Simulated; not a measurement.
# Ge2P6, PBE: a self-consistent calculation at fixed positions

Program: an electronic-structure code (development build), plane waves with its own PAW datasets. The cell is strained, with displaced atoms. It was generated, and needn't be a real material.

## Input

Lengths are in Å, energies in eV and positions fractional. Keys for the starting density, mixing and convergence are left out.

```yaml
crystal:
  lattice:
    - [3.443726, 1.930954, 3.286683]
    - [-3.545414, 1.930838, 3.395025]
    - [-0.050945, -3.899637, 3.364119]
  atoms:
    - { symbol: Ge, position: [0.271268, 0.293066, 0.258987] }
    - { symbol: Ge, position: [0.733259, 0.744451, 0.732598] }
    - { symbol: P, position: [0.796882, 0.228198, 0.791772] }
    - { symbol: P, position: [0.805101, 0.810514, 0.250225] }
    - { symbol: P, position: [0.24346, 0.793317, 0.755747] }
    - { symbol: P, position: [0.203472, 0.735338, 0.181304] }
    - { symbol: P, position: [0.738967, 0.204883, 0.216153] }
    - { symbol: P, position: [0.232519, 0.176231, 0.744852] }
kpoints:
  mp_grid: { grid: [4, 4, 4], shift: [0.0, 0.5, 0.5] }
magnetization:
  spin_polarized: false
scf:
  occupations: { method: fermi_dirac }
  lower_state_search: "off"
hamiltonian:
  pseudopotentials: { kind: paw }
  xc: pbe
basis:
  ecutwfc: 420
```

## Result

- Free energy: -13122.5545 eV per cell, -1640.3193 eV per atom (its zero depends on the PAW datasets)
- Energy extrapolated to zero smearing: -13122.5287 eV per cell
- Valence electrons: 58
- k-points at the start of the run: 32
- Spin: not polarised

Electrons near each atom are the smooth valence density's integral over a sphere (radii in Å: Ge 1.40, P 1.39). The spheres may overlap, only waves up to 11 Å⁻¹ are summed, and the values aren't ionic charges.

| Atom | Electrons |
|---|---|
| Ge 1 | 13.02 |
| Ge 2 | 12.90 |
| P 3 | 4.75 |
| P 4 | 5.08 |
| P 5 | 5.03 |
| P 6 | 5.03 |
| P 7 | 4.96 |
| P 8 | 4.97 |

Long-wave Fourier components of the smooth valence density, as its integral over the cell times exp(-iG·r), in electrons:

| h k l | d, Å | Re | Im |
|---|---|---|---|
| 0 1 0 | 5.198 | 1.34 | 0.59 |
| 1 0 0 | 5.079 | 0.62 | -0.13 |
| 0 0 1 | 5.059 | 1.10 | 0.20 |
| 0 1 1 | 3.908 | -16.2 | 2.74 |
| 1 0 1 | 3.807 | -15.2 | -0.40 |
| 1 1 0 | 3.790 | -14.8 | 3.86 |
| 1 -1 0 | 3.493 | 16.4 | 1.68 |
| 0 1 -1 | 3.397 | 16.5 | -3.52 |
| 1 0 -1 | 3.397 | 16.3 | -0.48 |
| 1 1 1 | 3.347 | 13.9 | -0.12 |
| 1 -1 -1 | 2.896 | -4.32 | 0.03 |
| 1 -1 1 | 2.854 | -1.92 | -0.06 |
| 1 1 -1 | 2.794 | -5.52 | 0.72 |
| 0 2 0 | 2.599 | -22.6 | 3.21 |

This state isn't known to be the ground state.
